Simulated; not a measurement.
# P2In2, a composed functional: a self-consistent calculation at fixed positions

Program: an electronic-structure code (development build), plane waves with its own PAW datasets. The cell is strained, with displaced atoms. It was generated, and needn't be a real material.

## Input

Lengths are in Å, energies in eV and positions fractional. Keys for the starting density, mixing and convergence are left out.

```yaml
crystal:
  lattice:
    - [-2.93921, 0.014341, 3.044202]
    - [2.957797, -0.014276, 3.062789]
    - [-0.028616, 5.861261, 6.5e-05]
  atoms:
    - { symbol: P, position: [0.987172, 0.552484, 0.270624] }
    - { symbol: P, position: [0.537678, 0.039128, 0.719548] }
    - { symbol: In, position: [0.982064, 0.992208, 0.083865] }
    - { symbol: In, position: [0.453797, 0.522567, 0.517557] }
kpoints:
  mp_grid: { grid: [4, 4, 3], shift: [0.0, 0.0, 0.0] }
magnetization:
  spin_polarized: false
scf:
  occupations: { method: fermi_dirac }
  lower_state_search: "off"
hamiltonian:
  pseudopotentials: { kind: paw }
  xc: { exchange: r2scan, correlation: pbe }
basis:
  ecutwfc: 500
```

## Result

- Free energy: -12741.1431 eV per cell, -3185.2858 eV per atom (its zero depends on the PAW datasets)
- Energy extrapolated to zero smearing: -12741.1405 eV per cell
- Valence electrons: 36
- k-points at the start of the run: 26
- Spin: not polarised

Electrons near each atom are the smooth valence density's integral over a sphere (radii in Å: P 1.39, In 1.40). The spheres may overlap, only waves up to 11 Å⁻¹ are summed, and the values aren't ionic charges.

| Atom | Electrons |
|---|---|
| P 1 | 4.87 |
| P 2 | 4.49 |
| In 3 | 11.52 |
| In 4 | 11.58 |

Long-wave Fourier components of the smooth valence density, as its integral over the cell times exp(-iG·r), in electrons:

| h k l | d, Å | Re | Im |
|---|---|---|---|
| 0 0 1 | 5.861 | -2.67 | -4.19 |
| 0 1 0 | 4.255 | 0.15 | 2.06 |
| 1 0 0 | 4.229 | 0.42 | -0.70 |
| 0 1 -1 | 3.455 | 13.9 | -0.36 |
| 1 0 1 | 3.441 | 15.7 | -6.64 |
| 0 1 1 | 3.432 | 16.7 | -1.39 |
| 1 0 -1 | 3.418 | 14.8 | 12.6 |
| 1 1 0 | 3.054 | 11.6 | 3.70 |
| 1 -1 0 | 2.948 | 10.9 | 2.86 |
| 0 0 2 | 2.930 | 7.66 | -8.23 |
| 1 1 1 | 2.708 | -0.30 | -2.71 |
| 1 1 -1 | 2.708 | -0.72 | 2.27 |
| 1 -1 1 | 2.644 | -0.49 | -5.09 |
| 1 -1 -1 | 2.624 | 0.71 | 0.37 |

This state isn't known to be the ground state.
